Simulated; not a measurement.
# Bi2Fe2O6, PBE +U: a self-consistent calculation at fixed positions

Program: an electronic-structure code (development build), plane waves with its own PAW datasets. The cell matches entry 2102918 of the Crystallography Open Database, at 1.045 times its volume per atom.

## Input

Lengths are in Å, energies in eV and positions fractional. Keys for the starting density, mixing and convergence are left out.

```yaml
crystal:
  lattice:
    - [2.85074173, 1.64587953, 4.7296217]
    - [-2.85074173, 1.64587953, 4.7296217]
    - [0.0, -3.29175907, 4.7296217]
  atoms:
    - { symbol: Bi, position: [0.0, 0.0, 0.0] }
    - { symbol: Bi, position: [0.5, 0.5, 0.5] }
    - { symbol: Fe, position: [0.22288, 0.22288, 0.22288] }
    - { symbol: Fe, position: [0.72288, 0.72288, 0.72288] }
    - { symbol: O, position: [0.40564, 0.52224, 0.93844] }
    - { symbol: O, position: [0.93844, 0.40564, 0.52224] }
    - { symbol: O, position: [0.52224, 0.93844, 0.40564] }
    - { symbol: O, position: [0.43844, 0.02224, 0.90564] }
    - { symbol: O, position: [0.02224, 0.90564, 0.43844] }
    - { symbol: O, position: [0.90564, 0.43844, 0.02224] }
kpoints:
  mp_grid: { grid: [4, 4, 4], shift: [0.0, 0.0, 0.0] }
magnetization:
  spin_polarized: true
scf:
  occupations: { method: fermi_dirac, width: 0.0861 }
hamiltonian:
  pseudopotentials: { kind: paw }
  xc: pbe
  hubbard:
    projectors: all-electron-ortho-atomic
    sites: [{ species: Fe, l: d, u_eff: 2.93 }]
basis:
  ecutwfc: 420
```

## Result

- Free energy: -37153.3248 eV per cell, -3715.3325 eV per atom (its zero depends on the PAW datasets)
- Energy extrapolated to zero smearing: -37153.3248 eV per cell
- Valence electrons: 98
- k-points at the start of the run: 36 (the crystal's symmetry wasn't imposed)
- Spin: collinear
- Total spin moment of the cell: about 0.0 μB

Electrons near each atom are the smooth valence density's integral over a sphere (radii in Å: Bi 1.40, Fe 1.40, O 0.95). The spheres may overlap, only waves up to 11 Å⁻¹ are summed, and the values aren't ionic charges. The spin moments are the program's own, from other spheres that don't overlap.

| Atom | Electrons | Spin moment, μB |
|---|---|---|
| Bi 1 | 12.53 | 0.00 |
| Bi 2 | 12.53 | 0.00 |
| Fe 3 | 15.58 | 3.78 |
| Fe 4 | 15.58 | -3.78 |
| O 5 | 5.63 | 0.05 |
| O 6 | 5.63 | 0.05 |
| O 7 | 5.63 | 0.05 |
| O 8 | 5.63 | -0.05 |
| O 9 | 5.63 | -0.05 |
| O 10 | 5.63 | -0.05 |

Long-wave Fourier components of the smooth valence density, as its integral over the cell times exp(-iG·r), in electrons:

| h k l | d, Å | Re | Im |
|---|---|---|---|
| 1 1 0 | 4.053 | -10.5 | -15.1 |
| 0 1 1 | 4.053 | -10.5 | -15.1 |
| 1 0 1 | 4.053 | -10.5 | -15.1 |
| 1 1 2 | 2.881 | 27.0 | 7.78 |
| 1 2 1 | 2.881 | 27.0 | 7.78 |
| 2 1 1 | 2.881 | 27.0 | 7.78 |
| 0 1 -1 | 2.851 | 26.9 | 0.00 |
| 1 0 -1 | 2.851 | 26.9 | 0.00 |
| 1 -1 0 | 2.851 | 26.9 | 0.00 |
| 0 1 2 | 2.442 | -7.87 | 6.99 |
| 1 0 2 | 2.442 | 7.87 | -6.99 |
| 1 2 0 | 2.442 | -7.87 | 6.99 |
| 2 1 0 | 2.442 | 7.87 | -6.99 |
| 0 2 1 | 2.442 | 7.87 | -6.99 |

This state isn't known to be the ground state.
